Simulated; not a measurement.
# Co2C2Cl6, a composed functional: a self-consistent calculation at fixed positions

Program: an electronic-structure code (development build), plane waves with its own PAW datasets. The cell is a known structure type with other elements put in, at an estimated volume. It was generated, and needn't be a real material.

## Input

Lengths are in Å, energies in eV and positions fractional. Keys for the starting density, mixing and convergence are left out.

```yaml
crystal:
  lattice:
    - [6.04820285, 0.0, 0.0]
    - [-3.02410143, 5.23789877, 0.0]
    - [-3.02410143, 1.74596187, 6.00939003]
  atoms:
    - { symbol: Co, position: [0.0, 0.0, 0.0] }
    - { symbol: Co, position: [0.5, 0.5, 0.5] }
    - { symbol: C, position: [0.25, 0.75, 0.75] }
    - { symbol: C, position: [0.75, 0.25, 0.25] }
    - { symbol: Cl, position: [0.5279, 0.75, 0.75] }
    - { symbol: Cl, position: [0.25, 0.0279, 0.75] }
    - { symbol: Cl, position: [0.9721, 0.4721, 0.75] }
    - { symbol: Cl, position: [0.4721, 0.25, 0.25] }
    - { symbol: Cl, position: [0.75, 0.9721, 0.25] }
    - { symbol: Cl, position: [0.0279, 0.5279, 0.25] }
kpoints:
  mp_grid: { grid: [4, 4, 3], shift: [0.5, 0.5, 0.5] }
magnetization:
  spin_polarized: false
scf:
  occupations: { method: fermi_dirac }
  lower_state_search: "off"
hamiltonian:
  pseudopotentials: { kind: paw }
  xc: { exchange: { slater: 0.51, rpw86: 0.49 }, correlation: vwn5 }
basis:
  ecutwfc: 420
```

## Result

- Free energy: -17203.3067 eV per cell, -1720.3307 eV per atom (its zero depends on the PAW datasets)
- Energy extrapolated to zero smearing: -17203.0800 eV per cell
- Valence electrons: 84
- k-points at the start of the run: 16
- Spin: not polarised

Electrons near each atom are the smooth valence density's integral over a sphere (radii in Å: Co 1.39, C 1.06, Cl 1.28). The spheres may overlap, only waves up to 11 Å⁻¹ are summed, and the values aren't ionic charges.

| Atom | Electrons |
|---|---|
| Co 1 | 16.08 |
| Co 2 | 16.08 |
| C 3 | 4.42 |
| C 4 | 4.42 |
| Cl 5 | 6.47 |
| Cl 6 | 6.47 |
| Cl 7 | 6.47 |
| Cl 8 | 6.47 |
| Cl 9 | 6.47 |
| Cl 10 | 6.47 |

Long-wave Fourier components of the smooth valence density, as its integral over the cell times exp(-iG·r), in electrons:

| h k l | d, Å | Re | Im |
|---|---|---|---|
| 0 1 1 | 4.529 | 16.6 | 0.00 |
| 1 0 -1 | 4.529 | 16.6 | 0.00 |
| 1 -1 0 | 4.529 | 16.6 | 0.00 |
| 1 -1 -2 | 3.416 | 37.0 | 0.00 |
| 1 0 1 | 3.416 | 37.0 | 0.00 |
| 0 1 -1 | 3.416 | 37.0 | 0.00 |
| 1 -2 -1 | 3.024 | 21.1 | 0.00 |
| 1 1 0 | 3.024 | 21.1 | 0.00 |
| 2 -1 -1 | 3.024 | 21.1 | 0.00 |
| 0 0 2 | 3.005 | 0.74 | 0.00 |
| 1 -2 -2 | 2.701 | -13.5 | 0.00 |
| 1 1 1 | 2.701 | 13.5 | 0.00 |
| 1 1 -1 | 2.701 | -13.5 | 0.00 |
| 1 -2 0 | 2.701 | 13.5 | 0.00 |

This state isn't known to be the ground state.
